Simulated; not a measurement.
# NaWSe2, r2SCAN +U: a self-consistent calculation at fixed positions

Program: an electronic-structure code (development build), plane waves with its own PAW datasets. The cell is a known structure type with other elements put in, then strained and with its atoms displaced. It was generated, and needn't be a real material.

## Input

Lengths are in Å, energies in eV and positions fractional. Keys for the starting density, mixing and convergence are left out.

```yaml
crystal:
  lattice:
    - [1.928698, 3.276549, 0.036479]
    - [-1.836757, 3.223467, 0.003521]
    - [0.028921, -2.124932, 6.551612]
  atoms:
    - { symbol: Na, position: [0.501795, 0.502101, 0.49879] }
    - { symbol: W, position: [0.003508, 0.00386, 0.999611] }
    - { symbol: Se, position: [0.25879, 0.26106, 0.792565] }
    - { symbol: Se, position: [0.727819, 0.72976, 0.206486] }
kpoints:
  mp_grid: { grid: [6, 6, 3], shift: [0.5, 0.0, 0.0] }
magnetization:
  spin_polarized: false
scf:
  occupations: { method: methfessel_paxton, width: 0.2945 }
  lower_state_search: "off"
hamiltonian:
  pseudopotentials: { kind: paw }
  xc: r2scan
  hubbard:
    projectors: all-electron-ortho-atomic
    sites: [{ species: W, l: d, u_eff: 2.9 }]
basis:
  ecutwfc: 500
```

## Result

- Free energy: -22840.2769 eV per cell, -5710.0692 eV per atom (its zero depends on the PAW datasets)
- Energy extrapolated to zero smearing: -22840.2777 eV per cell
- Valence electrons: 55
- k-points at the start of the run: 54
- Spin: not polarised

Electrons near each atom are the smooth valence density's integral over a sphere (radii in Å: Na 1.40, W 1.40, Se 1.40). The spheres may overlap, only waves up to 11 Å⁻¹ are summed, and the values aren't ionic charges.

| Atom | Electrons |
|---|---|
| Na 1 | 8.30 |
| W 2 | 12.45 |
| Se 3 | 15.36 |
| Se 4 | 15.36 |

Eigenvalues of the Hubbard occupation matrices (for one spin):

- W 2 5d: 0.24 0.31 0.42 0.56 0.93

Long-wave Fourier components of the smooth valence density, as its integral over the cell times exp(-iG·r), in electrons:

| h k l | d, Å | Re | Im |
|---|---|---|---|
| 0 0 1 | 6.564 | 11.6 | -0.01 |
| 0 0 2 | 3.282 | -4.89 | 0.03 |
| 1 0 0 | 3.264 | -1.11 | -0.19 |
| 1 1 -1 | 3.199 | -0.70 | -0.27 |
| 0 1 0 | 3.171 | -1.18 | -0.17 |
| 1 0 -1 | 3.107 | -7.67 | -1.18 |
| 1 1 0 | 3.096 | -7.57 | -2.08 |
| 0 1 -1 | 3.067 | -7.63 | -0.92 |
| 1 0 1 | 2.767 | 32.3 | 0.70 |
| 1 1 -2 | 2.697 | 31.6 | 0.64 |
| 0 1 1 | 2.683 | 31.7 | 0.41 |
| 1 1 1 | 2.521 | -8.82 | -0.81 |
| 0 1 -2 | 2.503 | -8.45 | -0.19 |
| 1 0 -2 | 2.502 | -8.40 | -0.30 |

This state isn't known to be the ground state.
